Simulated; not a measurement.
# Sr4Pt4In2, PBE: a self-consistent calculation at fixed positions

Program: an electronic-structure code (development build), plane waves with its own PAW datasets. The cell is a known structure type with other elements put in, then strained and with its atoms displaced. It was generated, and needn't be a real material.

## Input

Lengths are in Å, energies in eV and positions fractional. Keys for the starting density, mixing and convergence are left out.

```yaml
crystal:
  lattice:
    - [0.157695, 6.415846, 0.026779]
    - [5.293941, -3.07091, -0.020212]
    - [2.023295, 0.015518, -8.283849]
  atoms:
    - { symbol: Sr, position: [0.501961, 0.706497, 0.642194] }
    - { symbol: Sr, position: [0.799033, 0.313113, 0.841793] }
    - { symbol: Sr, position: [0.507766, 0.290033, 0.350279] }
    - { symbol: Sr, position: [0.227726, 0.715886, 0.143198] }
    - { symbol: Pt, position: [0.265687, 0.260416, 0.997236] }
    - { symbol: Pt, position: [0.991613, 0.723382, 0.505282] }
    - { symbol: Pt, position: [0.721768, 0.728705, 0.995698] }
    - { symbol: Pt, position: [0.989169, 0.264878, 0.490744] }
    - { symbol: In, position: [0.146843, 0.020164, 0.74739] }
    - { symbol: In, position: [0.8758, 0.988032, 0.254343] }
kpoints:
  mp_grid: { grid: [3, 4, 2], shift: [0.5, 0.0, 0.0] }
magnetization:
  spin_polarized: false
scf:
  occupations: { method: fermi_dirac }
  lower_state_search: "off"
hamiltonian:
  pseudopotentials: { kind: paw }
  xc: pbe
basis:
  ecutwfc: 420
```

## Result

- Free energy: -75472.1207 eV per cell, -7547.2121 eV per atom (its zero depends on the PAW datasets)
- Energy extrapolated to zero smearing: -75472.0493 eV per cell
- Valence electrons: 138
- k-points at the start of the run: 14
- Spin: not polarised

Electrons near each atom are the smooth valence density's integral over a sphere (radii in Å: Sr 1.40, Pt 1.40, In 1.40). The spheres may overlap, only waves up to 11 Å⁻¹ are summed, and the values aren't ionic charges.

| Atom | Electrons |
|---|---|
| Sr 1 | 8.00 |
| Sr 2 | 8.01 |
| Sr 3 | 8.00 |
| Sr 4 | 8.00 |
| Pt 5 | 16.84 |
| Pt 6 | 16.85 |
| Pt 7 | 16.81 |
| Pt 8 | 16.84 |
| In 9 | 11.47 |
| In 10 | 11.49 |

Long-wave Fourier components of the smooth valence density, as its integral over the cell times exp(-iG·r), in electrons:

| h k l | d, Å | Re | Im |
|---|---|---|---|
| 0 0 1 | 8.281 | -0.90 | 0.57 |
| 1 0 0 | 5.588 | 29.3 | 0.90 |
| 1 -1 0 | 5.341 | 30.9 | -0.90 |
| 0 1 0 | 5.213 | 5.87 | -0.43 |
| 0 1 1 | 4.980 | 0.92 | -0.77 |
| 1 0 1 | 4.914 | -19.2 | -3.32 |
| 1 -1 -1 | 4.779 | 17.5 | -0.09 |
| 1 0 -1 | 4.393 | -27.4 | -2.44 |
| 1 -1 1 | 4.245 | 27.5 | 0.14 |
| 0 0 2 | 4.141 | 28.6 | 1.57 |
| 0 1 -1 | 4.002 | -0.31 | 1.58 |
| 0 1 2 | 3.701 | 1.42 | 1.06 |
| 1 0 2 | 3.537 | 0.88 | 2.73 |
| 1 -1 -2 | 3.499 | 3.35 | 0.19 |

This state isn't known to be the ground state.
